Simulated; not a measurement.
# O4Zr2, PBE: a self-consistent calculation at fixed positions

Program: an electronic-structure code (development build), plane waves with its own PAW datasets. The cell is strained, with displaced atoms. It was generated, and needn't be a real material.

## Input

Lengths are in Å, energies in eV and positions fractional. Keys for the starting density, mixing and convergence are left out.

```yaml
crystal:
  lattice:
    - [3.48361586, -0.04655316, -0.08311299]
    - [-0.04655316, 3.56418049, 0.02006172]
    - [-0.11991117, 0.02894402, 5.22019117]
  atoms:
    - { symbol: O, position: [0.02986154, 0.50886044, 0.04075157] }
    - { symbol: O, position: [0.00012529, 0.5238916, 0.54418933] }
    - { symbol: O, position: [0.45789236, 0.99699987, 0.45140311] }
    - { symbol: O, position: [0.52221214, 0.02008258, 0.95070699] }
    - { symbol: Zr, position: [0.98132387, 0.02552518, 0.02124015] }
    - { symbol: Zr, position: [0.48719701, 0.49396341, 0.48807601] }
kpoints:
  mp_grid: { grid: [5, 5, 4], shift: [0.0, 0.0, 0.0] }
magnetization:
  spin_polarized: false
scf:
  occupations: { method: fermi_dirac }
  lower_state_search: "off"
hamiltonian:
  pseudopotentials: { kind: paw }
  xc: pbe
basis:
  ecutwfc: 420
```

## Result

- Free energy: -10635.4333 eV per cell, -1772.5722 eV per atom (its zero depends on the PAW datasets)
- Energy extrapolated to zero smearing: -10635.4333 eV per cell
- Valence electrons: 48
- k-points at the start of the run: 51
- Spin: not polarised

Electrons near each atom are the smooth valence density's integral over a sphere (radii in Å: O 0.95, Zr 1.40). The spheres may overlap, only waves up to 11 Å⁻¹ are summed, and the values aren't ionic charges.

| Atom | Electrons |
|---|---|
| O 1 | 6.07 |
| O 2 | 6.10 |
| O 3 | 6.06 |
| O 4 | 6.15 |
| Zr 5 | 12.60 |
| Zr 6 | 12.34 |

Long-wave Fourier components of the smooth valence density, as its integral over the cell times exp(-iG·r), in electrons:

| h k l | d, Å | Re | Im |
|---|---|---|---|
| 0 0 1 | 5.216 | -0.02 | -1.77 |
| 0 1 0 | 3.563 | -0.05 | -0.91 |
| 1 0 0 | 3.480 | 0.15 | -1.30 |
| 1 0 -1 | 2.959 | 12.2 | 2.35 |
| 0 1 1 | 2.956 | 11.4 | -2.15 |
| 0 1 -1 | 2.928 | 11.5 | -1.31 |
| 1 0 1 | 2.834 | 10.2 | 1.72 |
| 0 0 2 | 2.608 | 24.2 | -0.05 |
| 1 -1 0 | 2.523 | -6.60 | 0.52 |
| 1 1 0 | 2.458 | -6.16 | 1.82 |
| 1 -1 -1 | 2.308 | -0.43 | 3.87 |
| 1 1 -1 | 2.246 | 0.56 | 2.48 |
| 1 -1 1 | 2.235 | -0.15 | 1.82 |
| 1 1 1 | 2.201 | -0.46 | 0.58 |

This state isn't known to be the ground state.
